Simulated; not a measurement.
# Br8Sm4, a composed functional: a self-consistent calculation at fixed positions

Program: an electronic-structure code (development build), plane waves with its own PAW datasets. The cell is a known structure type with other elements put in, at an estimated volume. It was generated, and needn't be a real material.

## Input

Lengths are in Å, energies in eV and positions fractional. Keys for the starting density, mixing and convergence are left out.

```yaml
crystal:
  lattice:
    - [9.511983, 0.0, 0.0]
    - [0.0, 7.984195, 0.0]
    - [0.0, 0.0, 4.758631]
  atoms:
    - { symbol: Br, position: [0.832, 0.0245, 0.25] }
    - { symbol: Br, position: [0.168, 0.9755, 0.75] }
    - { symbol: Br, position: [0.332, 0.4755, 0.75] }
    - { symbol: Br, position: [0.668, 0.5245, 0.25] }
    - { symbol: Br, position: [0.4288, 0.1439, 0.25] }
    - { symbol: Br, position: [0.5712, 0.8561, 0.75] }
    - { symbol: Br, position: [0.9288, 0.3561, 0.75] }
    - { symbol: Br, position: [0.0712, 0.6439, 0.25] }
    - { symbol: Sm, position: [0.11607, 0.24978, 0.25] }
    - { symbol: Sm, position: [0.88393, 0.75022, 0.75] }
    - { symbol: Sm, position: [0.61607, 0.25022, 0.75] }
    - { symbol: Sm, position: [0.38393, 0.74978, 0.25] }
kpoints:
  mp_grid: { grid: [2, 3, 4], shift: [0.0, 0.0, 0.5] }
magnetization:
  spin_polarized: false
scf:
  occupations: { method: fermi_dirac }
  lower_state_search: "off"
hamiltonian:
  pseudopotentials: { kind: paw }
  xc: { exchange: { slater: 0.6, pbe: 0.4 }, correlation: vwn5 }
basis:
  ecutwfc: 420
```

## Result

- Free energy: -54595.5102 eV per cell, -4549.6259 eV per atom (its zero depends on the PAW datasets)
- Energy extrapolated to zero smearing: -54593.6610 eV per cell
- Valence electrons: 120
- k-points at the start of the run: 8
- Spin: not polarised

Electrons near each atom are the smooth valence density's integral over a sphere (radii in Å: Br 1.40, Sm 1.40). The spheres may overlap, only waves up to 11 Å⁻¹ are summed, and the values aren't ionic charges.

| Atom | Electrons |
|---|---|
| Br 1 | 6.09 |
| Br 2 | 6.09 |
| Br 3 | 6.09 |
| Br 4 | 6.09 |
| Br 5 | 6.15 |
| Br 6 | 6.15 |
| Br 7 | 6.15 |
| Br 8 | 6.15 |
| Sm 9 | 13.68 |
| Sm 10 | 13.68 |
| Sm 11 | 13.68 |
| Sm 12 | 13.68 |

Long-wave Fourier components of the smooth valence density, as its integral over the cell times exp(-iG·r), in electrons:

| h k l | d, Å | Re | Im |
|---|---|---|---|
| 1 1 0 | 6.115 | -1.53 | 0.00 |
| 1 -1 0 | 6.115 | -1.53 | 0.00 |
| 2 0 0 | 4.756 | 7.68 | 0.00 |
| 1 0 1 | 4.256 | -22.1 | 0.00 |
| 1 0 -1 | 4.256 | 22.1 | 0.00 |
| 2 1 0 | 4.086 | -30.8 | 0.00 |
| 2 -1 0 | 4.086 | 30.8 | 0.00 |
| 0 2 0 | 3.992 | -31.3 | 0.00 |
| 1 1 1 | 3.756 | -21.1 | 0.00 |
| 1 1 -1 | 3.756 | 21.1 | 0.00 |
| 1 -1 1 | 3.756 | 21.1 | 0.00 |
| 1 -1 -1 | 3.756 | -21.1 | 0.00 |
| 1 2 0 | 3.681 | -2.65 | 0.00 |
| 1 -2 0 | 3.681 | 2.65 | 0.00 |

This state isn't known to be the ground state.
